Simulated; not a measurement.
# HHg4, a composed functional: a self-consistent calculation at fixed positions

Program: an electronic-structure code (development build), plane waves with its own PAW datasets. The cell is a known structure type with other elements put in, then strained and with its atoms displaced. It was generated, and needn't be a real material.

## Input

Lengths are in Å, energies in eV and positions fractional. Keys for the starting density, mixing and convergence are left out.

```yaml
crystal:
  lattice:
    - [-3.146602, 3.086149, 3.109101]
    - [3.11338, -3.071688, 3.061418]
    - [3.113919, 3.039005, -3.09464]
  atoms:
    - { symbol: H, position: [0.014563, 0.985384, 0.035513] }
    - { symbol: Hg, position: [0.579525, 0.545984, 0.547162] }
    - { symbol: Hg, position: [0.445456, 0.977829, 0.996966] }
    - { symbol: Hg, position: [0.011715, 0.022144, 0.489709] }
    - { symbol: Hg, position: [0.931662, 0.446195, 0.013758] }
kpoints:
  mp_grid: { grid: [3, 3, 3], shift: [0, 0, 0] }
magnetization:
  spin_polarized: false
scf:
  occupations: { method: methfessel_paxton, width: 0.2225 }
hamiltonian:
  pseudopotentials: { kind: paw }
  xc: { exchange: pbe, correlation: pbe, exx: { coeff: 0.146 } }
basis:
  ecutwfc: 420
```

## Result

The hybrid ran on the mesh above. Its free energy and density were then corrected to a 4×4×4 mesh, by adding the change that a PBE run showed between the two meshes.

- Free energy: -55268.6399 eV per cell, -11053.7280 eV per atom (its zero depends on the PAW datasets)
- Valence electrons: 81
- k-points at the start of the run: 14
- Spin: not polarised

Electrons near each atom are the smooth valence density's integral over a sphere (radii in Å: H 0.66, Hg 1.40). The spheres may overlap, only waves up to 11 Å⁻¹ are summed, and the values aren't ionic charges.

| Atom | Electrons |
|---|---|
| H 1 | 0.49 |
| Hg 2 | 18.51 |
| Hg 3 | 18.51 |
| Hg 4 | 18.50 |
| Hg 5 | 18.51 |

Long-wave Fourier components of the smooth valence density, as its integral over the cell times exp(-iG·r), in electrons:

| h k l | d, Å | Re | Im |
|---|---|---|---|
| 1 0 -1 | 4.407 | -0.59 | 1.87 |
| 1 -1 0 | 4.390 | 0.81 | -7.04 |
| 0 1 0 | 4.360 | 2.04 | -0.67 |
| 1 0 0 | 4.357 | 2.17 | 7.58 |
| 0 0 1 | 4.344 | 1.45 | 2.34 |
| 0 1 -1 | 4.337 | 2.37 | -1.06 |
| 1 -1 -1 | 3.113 | -50.5 | -5.72 |
| 1 1 -1 | 3.085 | -42.8 | -5.67 |
| 1 -1 1 | 3.062 | -48.2 | 1.39 |
| 2 -1 -1 | 2.551 | 0.11 | -4.33 |
| 2 0 -1 | 2.537 | -3.42 | 24.4 |
| 1 0 -2 | 2.529 | -1.07 | -0.09 |
| 1 -2 0 | 2.529 | 0.00 | -2.10 |
| 2 -1 0 | 2.527 | 2.94 | 6.90 |

This state isn't known to be the ground state.
